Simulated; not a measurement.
# LiGeNi2, LDA with spin-orbit coupling: a self-consistent calculation at fixed positions

Program: an electronic-structure code (development build), plane waves with its own PAW datasets. The cell is a known structure type with other elements put in, then strained and with its atoms displaced. It was generated, and needn't be a real material.

## Input

Lengths are in Å, energies in eV and positions fractional. Keys for the starting density, mixing and convergence are left out.

```yaml
crystal:
  lattice:
    - [0.004043, 2.819985, 2.826418]
    - [2.838093, 0.005816, 2.824644]
    - [2.839374, 2.819492, 0.004535]
  atoms:
    - { symbol: Li, position: [0.504215, 0.507186, 0.501189] }
    - { symbol: Ge, position: [0.010604, 0.001887, 0.978689] }
    - { symbol: Ni, position: [0.248671, 0.235924, 0.266361] }
    - { symbol: Ni, position: [0.740721, 0.765231, 0.725497] }
kpoints:
  mp_grid: { grid: [6, 6, 6], shift: [0.0, 0.0, 0.5] }
magnetization:
  noncollinear: true
  spin_orbit: true
scf:
  occupations: { method: fermi_dirac }
hamiltonian:
  pseudopotentials: { kind: paw_fr }
  xc: lda
basis:
  ecutwfc: 420
```

## Result

- Free energy: -15966.4129 eV per cell, -3991.6032 eV per atom (its zero depends on the PAW datasets)
- Energy extrapolated to zero smearing: -15966.3727 eV per cell
- Valence electrons: 53
- k-points at the start of the run: 108
- Spin: spinor wavefunctions, with every site's spin moment under 0.01 μB

Electrons near each atom are the smooth valence density's integral over a sphere (radii in Å: Li 1.40, Ge 1.40, Ni 1.38). The spheres may overlap, only waves up to 11 Å⁻¹ are summed, and the values aren't ionic charges.

| Atom | Electrons |
|---|---|
| Li 1 | 3.51 |
| Ge 2 | 13.32 |
| Ni 3 | 17.80 |
| Ni 4 | 17.80 |

Long-wave Fourier components of the smooth valence density, as the integral over the cell of the density times exp(-iG·r), in electrons:

| h k l | d, Å | Re | Im |
|---|---|---|---|
| 1 1 1 | 3.268 | 9.86 | 0.82 |
| 1 0 0 | 3.262 | 7.38 | -0.65 |
| 0 0 1 | 3.261 | 4.37 | 1.28 |
| 0 1 0 | 3.259 | 10.7 | -0.04 |
| 0 1 1 | 2.837 | -15.4 | 0.47 |
| 1 1 0 | 2.823 | -15.2 | -1.67 |
| 1 0 1 | 2.817 | -14.9 | -0.97 |
| 1 2 1 | 2.002 | 29.6 | 1.22 |
| 1 1 2 | 2.001 | 29.1 | 2.90 |
| 1 0 -1 | 2.000 | 29.4 | -1.31 |
| 1 -1 0 | 1.997 | 29.5 | 0.40 |
| 2 1 1 | 1.996 | 29.5 | 1.61 |
| 0 1 -1 | 1.992 | 29.0 | -1.70 |
| 1 2 2 | 1.710 | 3.15 | 1.17 |

This state isn't known to be the ground state.
